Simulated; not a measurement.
# KTmS2, a composed functional: a self-consistent calculation at fixed positions

Program: an electronic-structure code (development build), plane waves with its own PAW datasets. The cell is a known structure type with other elements put in, at an estimated volume. It was generated, and needn't be a real material.

## Input

Lengths are in Å, energies in eV and positions fractional. Keys for the starting density, mixing and convergence are left out.

```yaml
crystal:
  lattice:
    - [1.995209, 3.455802, 0.0]
    - [-1.995209, 3.455802, 0.0]
    - [-1.995209, 1.151931, 7.222315]
  atoms:
    - { symbol: K, position: [0.0, 0.0, 0.0] }
    - { symbol: Tm, position: [0.5, 0.0, 0.5] }
    - { symbol: S, position: [0.2345, 0.531, 0.7035] }
    - { symbol: S, position: [0.7655, 0.469, 0.2965] }
kpoints:
  mp_grid: { grid: [5, 6, 3], shift: [0.0, 0.5, 0.0] }
magnetization:
  spin_polarized: false
scf:
  occupations: { method: fermi_dirac, width: 0.0409 }
  lower_state_search: "off"
hamiltonian:
  pseudopotentials: { kind: paw }
  xc:
    exchange: { pbe: { weight: 1.0, kappa: 1.295, mu: 0.1763 } }
    correlation: lda
basis:
  ecutwfc: 420
```

## Result

- Free energy: -16320.9174 eV per cell, -4080.2293 eV per atom (its zero depends on the PAW datasets)
- Energy extrapolated to zero smearing: -16320.8679 eV per cell
- Valence electrons: 44
- k-points at the start of the run: 45
- Spin: not polarised

Electrons near each atom are the smooth valence density's integral over a sphere (radii in Å: K 1.40, Tm 1.40, S 1.32). The spheres may overlap, only waves up to 11 Å⁻¹ are summed, and the values aren't ionic charges.

| Atom | Electrons |
|---|---|
| K 1 | 7.91 |
| Tm 2 | 20.84 |
| S 3 | 5.42 |
| S 4 | 5.42 |

Long-wave Fourier components of the smooth valence density, as its integral over the cell times exp(-iG·r), in electrons:

| h k l | d, Å | Re | Im |
|---|---|---|---|
| 0 0 1 | 7.222 | -16.3 | 0.00 |
| 0 0 2 | 3.611 | 17.2 | 0.00 |
| 0 1 1 | 3.413 | -10.5 | 0.00 |
| 1 0 0 | 3.413 | -10.5 | 0.00 |
| 1 1 0 | 3.413 | -10.5 | 0.00 |
| 1 1 1 | 3.292 | 15.8 | 0.00 |
| 0 1 0 | 3.292 | 15.8 | 0.00 |
| 1 0 -1 | 3.292 | 15.8 | 0.00 |
| 0 1 2 | 2.913 | 25.2 | 0.00 |
| 1 0 1 | 2.913 | 25.2 | 0.00 |
| 1 1 -1 | 2.913 | 25.2 | 0.00 |
| 1 0 -2 | 2.702 | -8.13 | 0.00 |
| 1 1 2 | 2.702 | -8.13 | 0.00 |
| 0 1 -1 | 2.702 | -8.13 | 0.00 |

This state isn't known to be the ground state.
